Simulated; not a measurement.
# Te2Rb4O6, a composed functional: a self-consistent calculation at fixed positions

Program: an electronic-structure code (development build), plane waves with its own PAW datasets. The cell matches entry 7222622 of the Crystallography Open Database, at 1.002 times its volume per atom.

## Input

Lengths are in Å, energies in eV and positions fractional. Keys for the starting density, mixing and convergence are left out.

```yaml
crystal:
  lattice:
    - [0.0, 6.483389, 0.0]
    - [5.622939, -3.241694, 0.0]
    - [0.0, 0.0, -7.493917]
  atoms:
    - { symbol: Te, position: [0.34, 0.68, 0.648] }
    - { symbol: Te, position: [0.66, 0.32, 0.352] }
    - { symbol: Rb, position: [0.666, 0.332, 0.875] }
    - { symbol: Rb, position: [0.334, 0.668, 0.125] }
    - { symbol: O, position: [0.766, 0.532, 0.546] }
    - { symbol: O, position: [0.234, 0.468, 0.454] }
    - { symbol: Rb, position: [0.0, 0.0, 0.5] }
    - { symbol: Rb, position: [0.0, 0.0, 0.0] }
    - { symbol: O, position: [0.19, 0.81, 0.781] }
    - { symbol: O, position: [0.38, 0.19, 0.219] }
    - { symbol: O, position: [0.81, 0.19, 0.219] }
    - { symbol: O, position: [0.62, 0.81, 0.781] }
kpoints:
  mp_grid: { grid: [3, 3, 3], shift: [0.0, 0.0, 0.0] }
magnetization:
  spin_polarized: false
scf:
  occupations: { method: gaussian, width: 0.1351 }
  lower_state_search: "off"
hamiltonian:
  pseudopotentials: { kind: paw }
  xc: { exchange: slater, correlation: pbe }
basis:
  ecutwfc: 420
```

## Result

- Free energy: -29330.4949 eV per cell, -2444.2079 eV per atom (its zero depends on the PAW datasets)
- Energy extrapolated to zero smearing: -29330.4557 eV per cell
- Valence electrons: 104
- k-points at the start of the run: 10
- Spin: not polarised

Electrons near each atom are the smooth valence density's integral over a sphere (radii in Å: Te 1.40, Rb 1.40, O 0.95). The spheres may overlap, only waves up to 11 Å⁻¹ are summed, and the values aren't ionic charges.

| Atom | Electrons |
|---|---|
| Te 1 | 14.87 |
| Te 2 | 14.87 |
| Rb 3 | 7.44 |
| Rb 4 | 7.44 |
| O 5 | 5.57 |
| O 6 | 5.57 |
| Rb 7 | 7.48 |
| Rb 8 | 7.49 |
| O 9 | 5.61 |
| O 10 | 5.61 |
| O 11 | 5.61 |
| O 12 | 5.61 |

Long-wave Fourier components of the smooth valence density, as its integral over the cell times exp(-iG·r), in electrons:

| h k l | d, Å | Re | Im |
|---|---|---|---|
| 0 0 1 | 7.494 | -13.0 | 0.00 |
| 0 1 0 | 5.623 | -6.85 | 0.00 |
| 1 0 0 | 5.617 | -10.2 | 0.00 |
| 1 -1 0 | 5.617 | -10.2 | 0.00 |
| 0 1 1 | 4.498 | -16.9 | 0.00 |
| 0 1 -1 | 4.498 | 44.0 | 0.00 |
| 1 0 1 | 4.495 | 9.72 | 0.00 |
| 1 0 -1 | 4.495 | -6.76 | 0.00 |
| 1 -1 1 | 4.495 | -6.76 | 0.00 |
| 1 -1 -1 | 4.495 | 9.72 | 0.00 |
| 0 0 2 | 3.747 | -5.79 | 0.00 |
| 1 1 0 | 3.245 | 35.8 | 0.00 |
| 1 -2 0 | 3.245 | 35.8 | 0.00 |
| 2 -1 0 | 3.242 | 30.3 | 0.00 |

This state isn't known to be the ground state.
